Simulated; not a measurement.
# Ge4Mg2Na4, a composed functional: a self-consistent calculation at fixed positions

Program: an electronic-structure code (development build), plane waves with its own PAW datasets. The cell is a known structure type with other elements put in, then strained and with its atoms displaced. It was generated, and needn't be a real material.

## Input

Lengths are in Å, energies in eV and positions fractional. Keys for the starting density, mixing and convergence are left out.

```yaml
crystal:
  lattice:
    - [6.854123, -0.034353, -0.267901]
    - [-0.034353, 6.831287, -0.020151]
    - [-0.15736, -0.011837, 3.991394]
  atoms:
    - { symbol: Ge, position: [0.145507, 0.652466, 0.478655] }
    - { symbol: Ge, position: [0.380896, 0.119996, 0.520427] }
    - { symbol: Ge, position: [0.881353, 0.375773, 0.517257] }
    - { symbol: Ge, position: [0.625448, 0.894245, 0.483643] }
    - { symbol: Mg, position: [0.018535, 0.994757, 0.520847] }
    - { symbol: Mg, position: [0.504694, 0.473974, 0.522335] }
    - { symbol: Na, position: [0.18841, 0.334979, 0.963187] }
    - { symbol: Na, position: [0.670474, 0.173143, 0.007252] }
    - { symbol: Na, position: [0.831405, 0.690497, 0.998684] }
    - { symbol: Na, position: [0.31793, 0.815712, 0.97871] }
kpoints:
  mp_grid: { grid: [3, 3, 5], shift: [0.0, 0.0, 0.5] }
magnetization:
  spin_polarized: false
scf:
  occupations: { method: fermi_dirac, width: 0.0371 }
  lower_state_search: "off"
hamiltonian:
  pseudopotentials: { kind: paw }
  xc: { exchange: pbe, correlation: vwn5 }
basis:
  ecutwfc: 420
```

## Result

- Free energy: -27186.8737 eV per cell, -2718.6874 eV per atom (its zero depends on the PAW datasets)
- Energy extrapolated to zero smearing: -27186.8586 eV per cell
- Valence electrons: 112
- k-points at the start of the run: 23
- Spin: not polarised

Electrons near each atom are the smooth valence density's integral over a sphere (radii in Å: Ge 1.40, Mg 1.40, Na 1.40). The spheres may overlap, only waves up to 11 Å⁻¹ are summed, and the values aren't ionic charges.

| Atom | Electrons |
|---|---|
| Ge 1 | 13.08 |
| Ge 2 | 13.23 |
| Ge 3 | 12.98 |
| Ge 4 | 13.09 |
| Mg 5 | 9.12 |
| Mg 6 | 9.07 |
| Na 7 | 8.50 |
| Na 8 | 8.55 |
| Na 9 | 8.46 |
| Na 10 | 8.60 |

Long-wave Fourier components of the smooth valence density, as its integral over the cell times exp(-iG·r), in electrons:

| h k l | d, Å | Re | Im |
|---|---|---|---|
| 1 0 0 | 6.838 | -1.47 | -2.62 |
| 0 1 0 | 6.831 | 3.02 | 0.24 |
| 1 -1 0 | 4.858 | -15.5 | -2.95 |
| 1 1 0 | 4.808 | -9.96 | 4.34 |
| 0 0 1 | 3.982 | -31.1 | 4.57 |
| 1 0 -1 | 3.565 | -1.71 | 1.10 |
| 0 1 -1 | 3.450 | -6.40 | 1.85 |
| 0 1 1 | 3.430 | 1.37 | 0.79 |
| 2 0 0 | 3.419 | -3.63 | -1.42 |
| 0 2 0 | 3.416 | -3.18 | 3.99 |
| 1 0 1 | 3.329 | 3.21 | 1.21 |
| 1 1 -1 | 3.161 | -5.28 | 1.26 |
| 1 -1 -1 | 3.160 | 0.82 | 0.00 |
| 2 -1 0 | 3.070 | -7.00 | 0.43 |

This state isn't known to be the ground state.
